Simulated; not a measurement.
# Ho2Sn6, r2SCAN: a self-consistent calculation at fixed positions

Program: an electronic-structure code (development build), plane waves with its own PAW datasets. The cell matches entry 4343632 of the Crystallography Open Database, at 0.969 times its volume per atom.

## Input

Lengths are in Å, energies in eV and positions fractional. Keys for the starting density, mixing and convergence are left out.

```yaml
crystal:
  lattice:
    - [4.60392048, 4.60392048, 0.0]
    - [0.0, 4.60392048, 4.60392048]
    - [4.60392048, 0.0, 4.60392048]
  atoms:
    - { symbol: Ho, position: [0.0, 0.0, 0.0], spin: 4.0 }
    - { symbol: Ho, position: [0.5, 0.5, 0.5], spin: -4.0 }
    - { symbol: Sn, position: [0.0, 0.5, 0.0] }
    - { symbol: Sn, position: [0.5, 0.0, 0.5] }
    - { symbol: Sn, position: [0.0, 0.0, 0.5] }
    - { symbol: Sn, position: [0.5, 0.5, 0.0] }
    - { symbol: Sn, position: [0.0, 0.5, 0.5] }
    - { symbol: Sn, position: [0.5, 0.0, 0.0] }
kpoints:
  mp_grid: { grid: [4, 4, 4], shift: [0.0, 0.0, 0.0] }
magnetization:
  spin_polarized: true
scf:
  occupations: { method: gaussian, width: 0.0391 }
hamiltonian:
  pseudopotentials: { kind: paw }
  xc: r2scan
basis:
  ecutwfc: 500
```

## Result

- Free energy: -58899.1518 eV per cell, -7362.3940 eV per atom (its zero depends on the PAW datasets)
- Energy extrapolated to zero smearing: -58899.1494 eV per cell
- Valence electrons: 126
- k-points at the start of the run: 36 (the crystal's symmetry wasn't imposed)
- Spin: collinear
- Total spin moment of the cell: about 0.0 μB

Electrons near each atom are the smooth valence density's integral over a sphere (radii in Å: Ho 1.40, Sn 1.40). The spheres may overlap, only waves up to 11 Å⁻¹ are summed, and the values aren't ionic charges. The spin moments are the program's own, from other spheres that don't overlap.

| Atom | Electrons | Spin moment, μB |
|---|---|---|
| Ho 1 | 18.91 | 3.56 |
| Ho 2 | 18.91 | -3.56 |
| Sn 3 | 12.28 | -0.01 |
| Sn 4 | 12.28 | -0.01 |
| Sn 5 | 12.28 | 0.00 |
| Sn 6 | 12.28 | 0.00 |
| Sn 7 | 12.28 | 0.01 |
| Sn 8 | 12.28 | 0.01 |

Long-wave Fourier components of the smooth valence density, as its integral over the cell times exp(-iG·r), in electrons:

| h k l | d, Å | Re | Im |
|---|---|---|---|
| 0 1 1 | 4.604 | 12.2 | 0.00 |
| 1 0 1 | 4.604 | 12.2 | 0.00 |
| 1 1 0 | 4.604 | 12.2 | 0.00 |
| 0 1 -1 | 3.256 | 10.9 | 0.00 |
| 1 0 -1 | 3.256 | 10.9 | 0.00 |
| 1 1 2 | 3.256 | 10.9 | 0.00 |
| 1 -1 0 | 3.256 | 10.9 | 0.00 |
| 1 2 1 | 3.256 | 10.9 | 0.00 |
| 2 1 1 | 3.256 | 10.9 | 0.00 |
| 0 0 2 | 2.658 | 68.3 | 0.00 |
| 0 2 0 | 2.658 | 68.3 | 0.00 |
| 2 0 0 | 2.658 | 68.3 | 0.00 |
| 2 2 2 | 2.658 | 68.3 | 0.00 |
| 0 2 2 | 2.302 | 59.0 | 0.00 |

This state isn't known to be the ground state. An open f shell has many self-consistent states, and a run often ends in a higher one.
